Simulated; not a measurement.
# Ba2O6NaOs, PBE: a self-consistent calculation at fixed positions

Program: an electronic-structure code (development build), plane waves with its own PAW datasets. The cell matches entry 1535159 of the Crystallography Open Database, at 1.042 times its volume per atom.

## Input

Lengths are in Å, energies in eV and positions fractional. Keys for the starting density, mixing and convergence are left out.

```yaml
crystal:
  lattice:
    - [0.0, 4.200442, 4.200442]
    - [4.200442, 0.0, 4.200442]
    - [4.200442, 4.200442, 0.0]
  atoms:
    - { symbol: Ba, position: [0.25, 0.25, 0.25] }
    - { symbol: Ba, position: [0.75, 0.75, 0.75] }
    - { symbol: O, position: [0.7744, 0.2256, 0.2256] }
    - { symbol: O, position: [0.2256, 0.7744, 0.2256] }
    - { symbol: O, position: [0.2256, 0.7744, 0.7744] }
    - { symbol: O, position: [0.7744, 0.2256, 0.7744] }
    - { symbol: O, position: [0.2256, 0.2256, 0.7744] }
    - { symbol: O, position: [0.7744, 0.7744, 0.2256] }
    - { symbol: Na, position: [0.5, 0.5, 0.5] }
    - { symbol: Os, position: [0.0, 0.0, 0.0] }
kpoints:
  mp_grid: { grid: [4, 4, 4], shift: [0.0, 0.0, 0.0] }
magnetization:
  spin_polarized: false
scf:
  occupations: { method: fermi_dirac }
  lower_state_search: "off"
hamiltonian:
  pseudopotentials: { kind: paw }
  xc: pbe
basis:
  ecutwfc: 420
```

## Result

- Free energy: -28179.9891 eV per cell, -2817.9989 eV per atom (its zero depends on the PAW datasets)
- Energy extrapolated to zero smearing: -28179.9070 eV per cell
- Valence electrons: 81
- k-points at the start of the run: 8
- Spin: not polarised

Electrons near each atom are the smooth valence density's integral over a sphere (radii in Å: Ba 1.40, O 0.95, Na 1.40, Os 1.40). The spheres may overlap, only waves up to 11 Å⁻¹ are summed, and the values aren't ionic charges.

| Atom | Electrons |
|---|---|
| Ba 1 | 7.33 |
| Ba 2 | 7.33 |
| O 3 | 5.68 |
| O 4 | 5.68 |
| O 5 | 5.68 |
| O 6 | 5.68 |
| O 7 | 5.68 |
| O 8 | 5.68 |
| Na 9 | 8.56 |
| Os 10 | 16.04 |

Long-wave Fourier components of the smooth valence density, as its integral over the cell times exp(-iG·r), in electrons:

| h k l | d, Å | Re | Im |
|---|---|---|---|
| 0 0 1 | 4.850 | 9.46 | 0.00 |
| 0 1 0 | 4.850 | 9.46 | 0.00 |
| 1 0 0 | 4.850 | 9.46 | 0.00 |
| 1 1 1 | 4.850 | 9.46 | 0.00 |
| 0 1 1 | 4.200 | 18.9 | 0.00 |
| 1 0 1 | 4.200 | 18.9 | 0.00 |
| 1 1 0 | 4.200 | 18.9 | 0.00 |
| 0 1 -1 | 2.970 | 13.9 | 0.00 |
| 1 0 -1 | 2.970 | 13.9 | 0.00 |
| 1 1 2 | 2.970 | 13.9 | 0.00 |
| 1 -1 0 | 2.970 | 13.9 | 0.00 |
| 1 2 1 | 2.970 | 13.9 | 0.00 |
| 2 1 1 | 2.970 | 13.9 | 0.00 |
| 0 1 2 | 2.533 | -0.04 | 0.00 |

This state isn't known to be the ground state.
